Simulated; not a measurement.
# Li3HC2, r2SCAN: a self-consistent calculation at fixed positions

Program: an electronic-structure code (development build), plane waves with its own PAW datasets. The cell is a known structure type with other elements put in, at an estimated volume. It was generated, and needn't be a real material.

## Input

Lengths are in Å, energies in eV and positions fractional. Keys for the starting density, mixing and convergence are left out.

```yaml
crystal:
  lattice:
    - [1.726608, 2.99057, 0.0]
    - [-1.726608, 2.99057, 0.0]
    - [0.0, 0.0, 5.518651]
  atoms:
    - { symbol: Li, position: [0.3333, 0.3334, 0.647] }
    - { symbol: Li, position: [0.6667, 0.6666, 0.353] }
    - { symbol: Li, position: [0.0, 0.0, 0.5] }
    - { symbol: H, position: [0.0, 0.0, 0.0] }
    - { symbol: C, position: [0.3333, 0.3334, 0.25328] }
    - { symbol: C, position: [0.6667, 0.6666, 0.74672] }
kpoints:
  mp_grid: { grid: [6, 6, 3], shift: [0.0, 0.0, 0.0] }
magnetization:
  spin_polarized: false
scf:
  occupations: { method: fermi_dirac }
  lower_state_search: "off"
hamiltonian:
  pseudopotentials: { kind: paw }
  xc: r2scan
basis:
  ecutwfc: 500
```

## Result

- Free energy: -1124.1621 eV per cell, -187.3603 eV per atom (its zero depends on the PAW datasets)
- Energy extrapolated to zero smearing: -1124.1037 eV per cell
- Valence electrons: 18
- k-points at the start of the run: 34
- Spin: not polarised

Electrons near each atom are the smooth valence density's integral over a sphere (radii in Å: Li 1.40, H 0.66, C 1.06). The spheres may overlap, only waves up to 11 Å⁻¹ are summed, and the values aren't ionic charges.

| Atom | Electrons |
|---|---|
| Li 1 | 3.64 |
| Li 2 | 3.64 |
| Li 3 | 3.22 |
| H 4 | 0.37 |
| C 5 | 3.27 |
| C 6 | 3.27 |

Long-wave Fourier components of the smooth valence density, as its integral over the cell times exp(-iG·r), in electrons:

| h k l | d, Å | Re | Im |
|---|---|---|---|
| 0 0 1 | 5.519 | -4.78 | 0.00 |
| 0 1 0 | 2.991 | -1.75 | 0.00 |
| 1 0 0 | 2.991 | -1.75 | 0.00 |
| 1 1 0 | 2.991 | -1.75 | 0.00 |
| 0 0 2 | 2.759 | -2.76 | 0.00 |
| 0 1 1 | 2.629 | -1.00 | 0.00 |
| 0 1 -1 | 2.629 | 0.73 | 0.00 |
| 1 0 1 | 2.629 | -1.00 | 0.00 |
| 1 0 -1 | 2.629 | 0.73 | 0.00 |
| 1 1 1 | 2.629 | 0.73 | 0.00 |
| 1 1 -1 | 2.629 | -1.00 | 0.00 |
| 0 1 2 | 2.028 | 0.92 | 0.00 |
| 0 1 -2 | 2.028 | 5.60 | 0.00 |
| 1 0 2 | 2.028 | 0.92 | 0.00 |

This state isn't known to be the ground state.
